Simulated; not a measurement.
# Zn2Pd2, PBE with spin-orbit coupling: a self-consistent calculation at fixed positions

Program: an electronic-structure code (development build), plane waves with its own PAW datasets. The cell is strained, with displaced atoms. It was generated, and needn't be a real material.

## Input

Lengths are in Å, energies in eV and positions fractional. Keys for the starting density, mixing and convergence are left out.

```yaml
crystal:
  lattice:
    - [4.190625, -0.008446, -0.009251]
    - [-0.008446, 4.134457, -0.015213]
    - [-0.00755, -0.012415, 3.40708]
  atoms:
    - { symbol: Zn, position: [0.002157, 0.510759, 0.467136] }
    - { symbol: Zn, position: [0.481569, 0.036041, 0.52135] }
    - { symbol: Pd, position: [0.97542, 0.966148, 0.987108], spin: 1, spin_axis: [-0.00222, -0.00364, 0.99999] }
    - { symbol: Pd, position: [0.527759, 0.462129, 0.064551], spin: 1, spin_axis: [-0.00222, -0.00364, 0.99999] }
kpoints:
  mp_grid: { grid: [4, 4, 5], shift: [0.5, 0.5, 0.5] }
magnetization:
  noncollinear: true
  spin_orbit: true
scf:
  occupations: { method: fermi_dirac }
hamiltonian:
  pseudopotentials: { kind: paw_fr }
  xc: pbe
basis:
  ecutwfc: 420
```

## Result

- Free energy: -20589.6982 eV per cell, -5147.4246 eV per atom (its zero depends on the PAW datasets)
- Energy extrapolated to zero smearing: -20589.6767 eV per cell
- Valence electrons: 60
- k-points at the start of the run: 80
- Spin: spinor wavefunctions, with every site's spin moment under 0.01 μB

Electrons near each atom are the smooth valence density's integral over a sphere (radii in Å: Zn 1.40, Pd 1.40). The spheres may overlap, only waves up to 11 Å⁻¹ are summed, and the values aren't ionic charges.

| Atom | Electrons |
|---|---|
| Zn 1 | 11.46 |
| Zn 2 | 11.45 |
| Pd 3 | 17.34 |
| Pd 4 | 17.41 |

Long-wave Fourier components of the smooth valence density, as its integral over the cell times exp(-iG·r), in electrons:

| h k l | d, Å | Re | Im |
|---|---|---|---|
| 1 0 0 | 4.191 | 0.11 | 3.41 |
| 0 1 0 | 4.134 | -0.15 | -1.89 |
| 0 0 1 | 3.407 | 6.74 | -4.67 |
| 1 -1 0 | 2.949 | 5.79 | -8.59 |
| 1 1 0 | 2.937 | 5.53 | 6.47 |
| 1 0 -1 | 2.649 | 0.20 | 2.01 |
| 0 1 -1 | 2.639 | 1.76 | -6.29 |
| 1 0 1 | 2.638 | 1.57 | 6.48 |
| 0 1 1 | 2.620 | 0.12 | 8.55 |
| 1 1 -1 | 2.234 | 29.5 | 4.51 |
| 1 -1 1 | 2.232 | 27.9 | -2.85 |
| 1 -1 -1 | 2.228 | 30.1 | 0.88 |
| 1 1 1 | 2.216 | 29.2 | 0.02 |
| 2 0 0 | 2.095 | 28.0 | 1.04 |

This state isn't known to be the ground state.
